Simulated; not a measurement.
# NZnLi, PBE: a self-consistent calculation at fixed positions

Program: an electronic-structure code (development build), plane waves with its own PAW datasets. The cell is strained, with displaced atoms. It was generated, and needn't be a real material.

## Input

Lengths are in Å, energies in eV and positions fractional. Keys for the starting density, mixing and convergence are left out.

```yaml
crystal:
  lattice:
    - [-0.037283, 2.346594, 2.396511]
    - [2.360152, -0.036912, 2.396139]
    - [2.346932, 2.333002, -0.023691]
  atoms:
    - { symbol: "N", position: [0.004244, 0.983254, 0.014673] }
    - { symbol: Zn, position: [0.770506, 0.795009, 0.706237] }
    - { symbol: Li, position: [0.284702, 0.210115, 0.245576] }
kpoints:
  mp_grid: { grid: [6, 6, 7], shift: [0.0, 0.0, 0.5] }
magnetization:
  spin_polarized: false
scf:
  occupations: { method: fermi_dirac, width: 0.0257 }
  lower_state_search: "off"
hamiltonian:
  pseudopotentials: { kind: paw }
  xc: pbe
basis:
  ecutwfc: 420
```

## Result

- Free energy: -3908.1317 eV per cell, -1302.7106 eV per atom (its zero depends on the PAW datasets)
- Energy extrapolated to zero smearing: -3908.1317 eV per cell
- Valence electrons: 20
- k-points at the start of the run: 128
- Spin: not polarised

Electrons near each atom are the smooth valence density's integral over a sphere (radii in Å: N 1.02, Zn 1.40, Li 1.40). The spheres may overlap, only waves up to 11 Å⁻¹ are summed, and the values aren't ionic charges.

| Atom | Electrons |
|---|---|
| N 1 | 4.96 |
| Zn 2 | 12.04 |
| Li 3 | 4.08 |

Long-wave Fourier components of the smooth valence density, as the integral over the cell of the density times exp(-iG·r), in electrons:

| h k l | d, Å | Re | Im |
|---|---|---|---|
| 1 0 0 | 2.767 | 3.90 | 6.12 |
| 0 1 0 | 2.767 | 5.95 | 6.30 |
| 0 0 1 | 2.745 | 1.11 | 5.60 |
| 1 1 1 | 2.709 | 2.00 | -6.13 |
| 1 1 0 | 2.408 | -5.67 | 3.11 |
| 0 1 1 | 2.372 | -6.19 | -0.37 |
| 1 0 1 | 2.358 | -6.15 | -1.07 |
| 1 0 -1 | 1.698 | 7.79 | -2.41 |
| 0 1 -1 | 1.693 | 7.36 | -2.36 |
| 1 -1 0 | 1.690 | 8.01 | 0.07 |
| 1 2 1 | 1.681 | 7.63 | -1.71 |
| 2 1 1 | 1.676 | 7.93 | -1.70 |
| 1 1 2 | 1.655 | 7.95 | 0.72 |
| 1 1 -1 | 1.452 | 3.85 | 2.59 |

This state isn't known to be the ground state.
